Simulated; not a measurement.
# Te2Cd2Br2Se4, r2SCAN: a self-consistent calculation at fixed positions

Program: an electronic-structure code (development build), plane waves with its own PAW datasets. The cell is a known structure type with other elements put in, then strained and with its atoms displaced. It was generated, and needn't be a real material.

## Input

Lengths are in Å, energies in eV and positions fractional. Keys for the starting density, mixing and convergence are left out.

```yaml
crystal:
  lattice:
    - [0.09937, 4.050604, 0.04006]
    - [6.55663, -1.861775, 0.069859]
    - [0.056904, -0.093703, -9.955436]
  atoms:
    - { symbol: Te, position: [0.293918, 0.601768, 0.307778] }
    - { symbol: Te, position: [0.722131, 0.425374, 0.688118] }
    - { symbol: Cd, position: [0.007022, 0.017161, 0.993125] }
    - { symbol: Cd, position: [0.98654, 0.99957, 0.481202] }
    - { symbol: Br, position: [0.386546, 0.70624, 0.916589] }
    - { symbol: Br, position: [0.642837, 0.256449, 0.056916] }
    - { symbol: Se, position: [0.332847, 0.694465, 0.559641] }
    - { symbol: Se, position: [0.652017, 0.291216, 0.455108] }
    - { symbol: Se, position: [0.897536, 0.847765, 0.246668] }
    - { symbol: Se, position: [0.069395, 0.177853, 0.73631] }
kpoints:
  mp_grid: { grid: [5, 3, 2], shift: [0.5, 0.5, 0.0] }
magnetization:
  spin_polarized: false
scf:
  occupations: { method: gaussian, width: 0.1316 }
  lower_state_search: "off"
hamiltonian:
  pseudopotentials: { kind: paw }
  xc: r2scan
total_charge: 1
basis:
  ecutwfc: 500
```

## Result

- Free energy: -58035.5199 eV per cell, -5803.5520 eV per atom (its zero depends on the PAW datasets)
- Energy extrapolated to zero smearing: -58035.5131 eV per cell
- Valence electrons: 149
- k-points at the start of the run: 16
- Spin: not polarised

Electrons near each atom are the smooth valence density's integral over a sphere (radii in Å: Te 1.40, Cd 1.40, Br 1.40, Se 1.40). The spheres may overlap, only waves up to 11 Å⁻¹ are summed, and the values aren't ionic charges.

| Atom | Electrons |
|---|---|
| Te 1 | 13.89 |
| Te 2 | 13.97 |
| Cd 3 | 18.56 |
| Cd 4 | 18.66 |
| Br 5 | 6.01 |
| Br 6 | 6.10 |
| Se 7 | 14.95 |
| Se 8 | 15.03 |
| Se 9 | 15.01 |
| Se 10 | 15.03 |

Long-wave Fourier components of the smooth valence density, as its integral over the cell times exp(-iG·r), in electrons:

| h k l | d, Å | Re | Im |
|---|---|---|---|
| 0 0 1 | 9.954 | -29.1 | 0.73 |
| 0 1 0 | 6.601 | 16.7 | -1.70 |
| 0 1 -1 | 5.519 | -9.54 | 4.77 |
| 0 1 1 | 5.483 | 37.9 | -6.51 |
| 0 0 2 | 4.977 | 15.9 | 1.18 |
| 0 1 -2 | 3.988 | 26.6 | -10.1 |
| 0 1 2 | 3.960 | 24.0 | 0.15 |
| 1 0 0 | 3.923 | 28.1 | 3.01 |
| 1 -1 0 | 3.816 | 24.1 | 6.99 |
| 1 0 -1 | 3.675 | 6.56 | -1.00 |
| 1 0 1 | 3.625 | 10.6 | -0.48 |
| 1 -1 -1 | 3.582 | 13.6 | 3.33 |
| 1 -1 1 | 3.545 | 11.5 | -2.70 |
| 0 0 3 | 3.318 | 10.1 | 0.14 |

This state isn't known to be the ground state.
